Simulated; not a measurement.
# DyBr5LiRb2, a composed functional: a self-consistent calculation at fixed positions

Program: an electronic-structure code (development build), plane waves with its own PAW datasets. The cell is a crystal's, with a point defect. It was generated, and needn't be a real material.

## Input

Lengths are in Å, energies in eV and positions fractional. Keys for the starting density, mixing and convergence are left out.

```yaml
crystal:
  lattice:
    - [0.019525, 7.839224, -0.053975]
    - [7.879642, 0.019525, 0.000438]
    - [3.94927, 3.968045, -5.766403]
  atoms:
    - { symbol: Dy, position: [0.993981, 0.993614, 0.99132] }
    - { symbol: Br, position: [0.26065, 0.271965, 0.479767] }
    - { symbol: Br, position: [0.753047, 0.745863, 0.489724] }
    - { symbol: Li, position: [0.48963, 0.490454, 0.0029] }
    - { symbol: Br, position: [0.248198, 0.761719, 0.005201] }
    - { symbol: Br, position: [0.749867, 0.739822, 0.003483] }
    - { symbol: Br, position: [0.742672, 0.254701, 0.00137] }
    - { symbol: Rb, position: [0.755841, 0.235897, 0.503184] }
    - { symbol: Rb, position: [0.243692, 0.754128, 0.502355] }
kpoints:
  mp_grid: { grid: [3, 3, 3], shift: [0.5, 0.5, 0.5] }
magnetization:
  spin_polarized: false
scf:
  occupations: { method: fermi_dirac }
  lower_state_search: "off"
hamiltonian:
  pseudopotentials: { kind: paw }
  xc:
    exchange: { pbe: { weight: 1.0, kappa: 0.644, mu: 0.1838 } }
    correlation: lda
total_charge: 2
basis:
  ecutwfc: 420
```

## Result

- Free energy: -31436.7817 eV per cell, -3492.9757 eV per atom (its zero depends on the PAW datasets)
- Energy extrapolated to zero smearing: -31436.3362 eV per cell
- Valence electrons: 74
- k-points at the start of the run: 14
- Spin: not polarised

Electrons near each atom are the smooth valence density's integral over a sphere (radii in Å: Dy 1.40, Br 1.40, Li 1.40, Rb 1.40). The spheres may overlap, only waves up to 11 Å⁻¹ are summed, and the values aren't ionic charges.

| Atom | Electrons |
|---|---|
| Dy 1 | 17.70 |
| Br 2 | 5.96 |
| Br 3 | 5.96 |
| Li 4 | 2.32 |
| Br 5 | 6.00 |
| Br 6 | 5.99 |
| Br 7 | 5.97 |
| Rb 8 | 7.40 |
| Rb 9 | 7.40 |

Long-wave Fourier components of the smooth valence density, as its integral over the cell times exp(-iG·r), in electrons:

| h k l | d, Å | Re | Im |
|---|---|---|---|
| 1 0 1 | 6.515 | 14.0 | 7.49 |
| 0 1 0 | 6.497 | 14.8 | 6.57 |
| 0 1 1 | 6.496 | 14.9 | 7.49 |
| 1 0 0 | 6.433 | 15.0 | 6.46 |
| 0 0 1 | 5.739 | 10.8 | -0.31 |
| 1 1 1 | 5.571 | 21.8 | 1.58 |
| 1 -1 0 | 5.543 | 10.8 | -0.73 |
| 1 1 2 | 4.017 | 23.5 | 1.54 |
| 1 -1 1 | 4.007 | 15.0 | -1.64 |
| 1 1 0 | 3.978 | 23.7 | 2.24 |
| 1 -1 -1 | 3.968 | 14.9 | -1.27 |
| 0 2 1 | 3.940 | 23.3 | 3.23 |
| 2 0 1 | 3.919 | 23.3 | 1.90 |
| 1 0 2 | 3.457 | 12.2 | 5.63 |

This state isn't known to be the ground state.
